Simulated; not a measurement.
# Ga2N2, PBE: a self-consistent calculation at fixed positions

Program: an electronic-structure code (development build), plane waves with its own PAW datasets. The cell is disordered. It was generated, and needn't be a real material.

## Input

Lengths are in Å, energies in eV and positions fractional. Keys for the starting density, mixing and convergence are left out.

```yaml
crystal:
  lattice:
    - [3.889652, -0.48327, 0.080213]
    - [-0.169836, 3.711168, 0.131816]
    - [0.00448, -0.529434, 3.58655]
  atoms:
    - { symbol: Ga, position: [0.455817, 0.332702, 0.995958] }
    - { symbol: Ga, position: [0.972789, 0.395364, 0.510719] }
    - { symbol: "N", position: [0.84466, 0.921674, 0.976311] }
    - { symbol: "N", position: [0.543484, 0.761063, 0.539652] }
kpoints:
  mp_grid: { grid: [5, 5, 5], shift: [0.0, 0.5, 0.0] }
magnetization:
  spin_polarized: false
scf:
  occupations: { method: fermi_dirac }
  lower_state_search: "off"
hamiltonian:
  pseudopotentials: { kind: paw }
  xc: pbe
basis:
  ecutwfc: 420
```

## Result

- Free energy: -8328.4559 eV per cell, -2082.1140 eV per atom (its zero depends on the PAW datasets)
- Energy extrapolated to zero smearing: -8328.4312 eV per cell
- Valence electrons: 36
- k-points at the start of the run: 63
- Spin: not polarised

Electrons near each atom are the smooth valence density's integral over a sphere (radii in Å: Ga 1.40, N 1.02). The spheres may overlap, only waves up to 11 Å⁻¹ are summed, and the values aren't ionic charges.

| Atom | Electrons |
|---|---|
| Ga 1 | 11.94 |
| Ga 2 | 11.91 |
| N 3 | 4.44 |
| N 4 | 4.47 |

Long-wave Fourier components of the smooth valence density, as its integral over the cell times exp(-iG·r), in electrons:

| h k l | d, Å | Re | Im |
|---|---|---|---|
| 1 0 0 | 3.864 | -1.32 | 3.19 |
| 0 1 0 | 3.644 | -9.15 | -9.10 |
| 0 0 1 | 3.602 | 0.10 | 2.37 |
| 1 -1 0 | 2.900 | 2.02 | 2.63 |
| 0 1 -1 | 2.709 | 5.34 | -3.58 |
| 1 0 1 | 2.663 | -12.5 | -2.16 |
| 1 0 -1 | 2.607 | -11.3 | -1.99 |
| 1 1 0 | 2.457 | -4.07 | 2.00 |
| 0 1 1 | 2.436 | 4.18 | -3.55 |
| 1 -1 1 | 2.378 | 13.4 | -10.3 |
| 1 -1 -1 | 2.156 | 14.0 | -9.70 |
| 1 1 -1 | 2.087 | 7.08 | 16.6 |
| 1 1 1 | 1.977 | 7.50 | 15.2 |
| 2 0 0 | 1.932 | 13.0 | 6.55 |

This state isn't known to be the ground state.
